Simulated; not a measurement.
# Li8Si4Ba4, a composed functional: a self-consistent calculation at fixed positions

Program: an electronic-structure code (development build), plane waves with its own PAW datasets. The cell is a slab in vacuum. It was generated, and needn't be a real material.

## Input

Lengths are in Å, energies in eV and positions fractional. Keys for the starting density, mixing and convergence are left out.

```yaml
crystal:
  lattice:
    - [8.195285, 0.0, 0.0]
    - [3.16831, 8.01412, 0.0]
    - [0.0, 0.0, 16.428657]
  atoms:
    - { symbol: Li, position: [0.64218, 0.794115, 0.030208] }
    - { symbol: Li, position: [0.909699, 0.024807, 0.231177] }
    - { symbol: Li, position: [0.775295, 0.403652, 0.125767] }
    - { symbol: Li, position: [0.050511, 0.635675, 0.333232] }
    - { symbol: Li, position: [0.647613, 0.947632, 0.162704] }
    - { symbol: Li, position: [0.90402, 0.186399, 0.370912] }
    - { symbol: Li, position: [0.502813, 0.32036, 0.077969] }
    - { symbol: Li, position: [0.784607, 0.576599, 0.26675] }
    - { symbol: Si, position: [0.497909, 0.686383, 0.13647] }
    - { symbol: Si, position: [0.778561, 0.881738, 0.340895] }
    - { symbol: Si, position: [0.762659, 0.068328, 0.062344] }
    - { symbol: Si, position: [0.061925, 0.29922, 0.260268] }
    - { symbol: Ba, position: [0.20923, 0.10349, 0.088086] }
    - { symbol: Ba, position: [0.473312, 0.333911, 0.275006] }
    - { symbol: Ba, position: [0.06555, 0.63063, 0.123191] }
    - { symbol: Ba, position: [0.337543, 0.877687, 0.317189] }
kpoints:
  mp_grid: { grid: [3, 3, 1], shift: [0.5, 0.0, 0.0] }
magnetization:
  spin_polarized: false
scf:
  occupations: { method: fermi_dirac, width: 0.0189 }
  lower_state_search: "off"
hamiltonian:
  pseudopotentials: { kind: paw }
  xc:
    exchange: { pbe: { weight: 1.0, kappa: 0.99, mu: 0.1578 } }
    correlation: lyp
basis:
  ecutwfc: 420
```

## Result

- Free energy: -27673.2709 eV per cell, -1729.5794 eV per atom (its zero depends on the PAW datasets)
- Energy extrapolated to zero smearing: -27673.2694 eV per cell
- Valence electrons: 80
- k-points at the start of the run: 5
- Spin: not polarised

Electrons near each atom are the smooth valence density's integral over a sphere (radii in Å: Li 1.40, Si 1.40, Ba 1.40). The spheres may overlap, only waves up to 11 Å⁻¹ are summed, and the values aren't ionic charges.

| Atom | Electrons |
|---|---|
| Li 1 | 2.56 |
| Li 2 | 2.61 |
| Li 3 | 2.55 |
| Li 4 | 2.60 |
| Li 5 | 2.78 |
| Li 6 | 2.45 |
| Li 7 | 2.62 |
| Li 8 | 2.59 |
| Si 9 | 3.01 |
| Si 10 | 2.92 |
| Si 11 | 2.98 |
| Si 12 | 3.04 |
| Ba 13 | 7.33 |
| Ba 14 | 7.33 |
| Ba 15 | 7.33 |
| Ba 16 | 7.32 |

Long-wave Fourier components of the smooth valence density, as the integral over the cell of the density times exp(-iG·r), in electrons:

| h k l | d, Å | Re | Im |
|---|---|---|---|
| 0 0 1 | 16.429 | 18.9 | -58.4 |
| 0 0 2 | 8.214 | -16.9 | -13.0 |
| 0 1 0 | 8.014 | 5.77 | 0.36 |
| 1 0 0 | 7.621 | -0.03 | -1.76 |
| 0 1 1 | 7.203 | 0.92 | -3.11 |
| 0 1 -1 | 7.203 | 0.58 | 0.54 |
| 1 1 0 | 6.942 | -2.51 | 0.75 |
| 1 0 1 | 6.914 | -2.35 | 0.08 |
| 1 0 -1 | 6.914 | 2.33 | -0.22 |
| 1 1 1 | 6.395 | -2.77 | 1.50 |
| 1 1 -1 | 6.395 | -4.41 | -0.21 |
| 0 1 2 | 5.736 | 2.76 | 3.32 |
| 0 1 -2 | 5.736 | 5.45 | -2.16 |
| 1 0 2 | 5.587 | 0.81 | 0.12 |

This state isn't known to be the ground state.
